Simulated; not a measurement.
# Rh5O8, a composed functional: a self-consistent calculation at fixed positions

Program: an electronic-structure code (development build), plane waves with its own PAW datasets. The cell is a crystal's, with a point defect. It was generated, and needn't be a real material.

## Input

Lengths are in Å, energies in eV and positions fractional. Keys for the starting density, mixing and convergence are left out.

```yaml
crystal:
  lattice:
    - [-3.094003, 3.150198, 3.939374]
    - [3.15259, -3.259916, 4.070932]
    - [3.001935, 3.167849, -4.025137]
  atoms:
    - { symbol: Rh, position: [0.089408, 0.87531, 0.243297] }
    - { symbol: Rh, position: [0.908073, 0.135573, 0.780756] }
    - { symbol: Rh, position: [0.486943, 0.469637, 0.480944] }
    - { symbol: Rh, position: [0.497743, 0.476225, 0.973936] }
    - { symbol: Rh, position: [0.495866, 0.976798, 0.979071] }
    - { symbol: O, position: [0.70228, 0.243902, 0.489014] }
    - { symbol: O, position: [0.233181, 0.257865, 0.498687] }
    - { symbol: O, position: [0.282972, 0.240884, 0.045957] }
    - { symbol: O, position: [0.216711, 0.676504, 0.961672] }
    - { symbol: O, position: [0.305011, 0.773302, 0.559574] }
    - { symbol: O, position: [0.691563, 0.271213, 0.986007] }
    - { symbol: O, position: [0.728059, 0.739259, 0.985835] }
    - { symbol: O, position: [0.780773, 0.745552, 0.474828] }
kpoints:
  mp_grid: { grid: [4, 4, 4], shift: [0.0, 0.5, 0.0] }
magnetization:
  spin_polarized: false
scf:
  occupations: { method: fermi_dirac }
  lower_state_search: "off"
hamiltonian:
  pseudopotentials: { kind: paw }
  xc: { exchange: r2scan, correlation: pbesol }
total_charge: 2
basis:
  ecutwfc: 500
```

## Result

- Free energy: -36682.1334 eV per cell, -2821.7026 eV per atom (its zero depends on the PAW datasets)
- Energy extrapolated to zero smearing: -36681.9975 eV per cell
- Valence electrons: 131
- k-points at the start of the run: 32
- Spin: not polarised

Electrons near each atom are the smooth valence density's integral over a sphere (radii in Å: Rh 1.40, O 0.95). The spheres may overlap, only waves up to 11 Å⁻¹ are summed, and the values aren't ionic charges.

| Atom | Electrons |
|---|---|
| Rh 1 | 16.46 |
| Rh 2 | 16.16 |
| Rh 3 | 16.43 |
| Rh 4 | 16.66 |
| Rh 5 | 16.37 |
| O 6 | 5.53 |
| O 7 | 5.65 |
| O 8 | 5.77 |
| O 9 | 5.47 |
| O 10 | 5.60 |
| O 11 | 5.69 |
| O 12 | 5.81 |
| O 13 | 5.49 |

Long-wave Fourier components of the smooth valence density, as its integral over the cell times exp(-iG·r), in electrons:

| h k l | d, Å | Re | Im |
|---|---|---|---|
| 0 1 -1 | 5.024 | -3.30 | 1.14 |
| 0 1 0 | 4.912 | 2.65 | -3.83 |
| 1 0 0 | 4.894 | -22.5 | -1.64 |
| 1 0 -1 | 4.846 | 0.99 | 4.55 |
| 1 -1 0 | 4.472 | 18.5 | -4.27 |
| 0 0 1 | 4.343 | 15.8 | 3.45 |
| 1 1 -1 | 4.004 | -16.0 | -3.15 |
| 1 -1 1 | 3.157 | -32.4 | -4.83 |
| 1 -1 -1 | 3.076 | 11.8 | 7.44 |
| 0 2 -1 | 3.027 | -8.75 | -3.55 |
| 1 1 -2 | 2.956 | -9.52 | 0.06 |
| 2 0 -1 | 2.940 | 29.1 | -5.11 |
| 1 1 0 | 2.931 | 28.3 | 5.53 |
| 1 -2 1 | 2.705 | -20.8 | 0.72 |

This state isn't known to be the ground state.
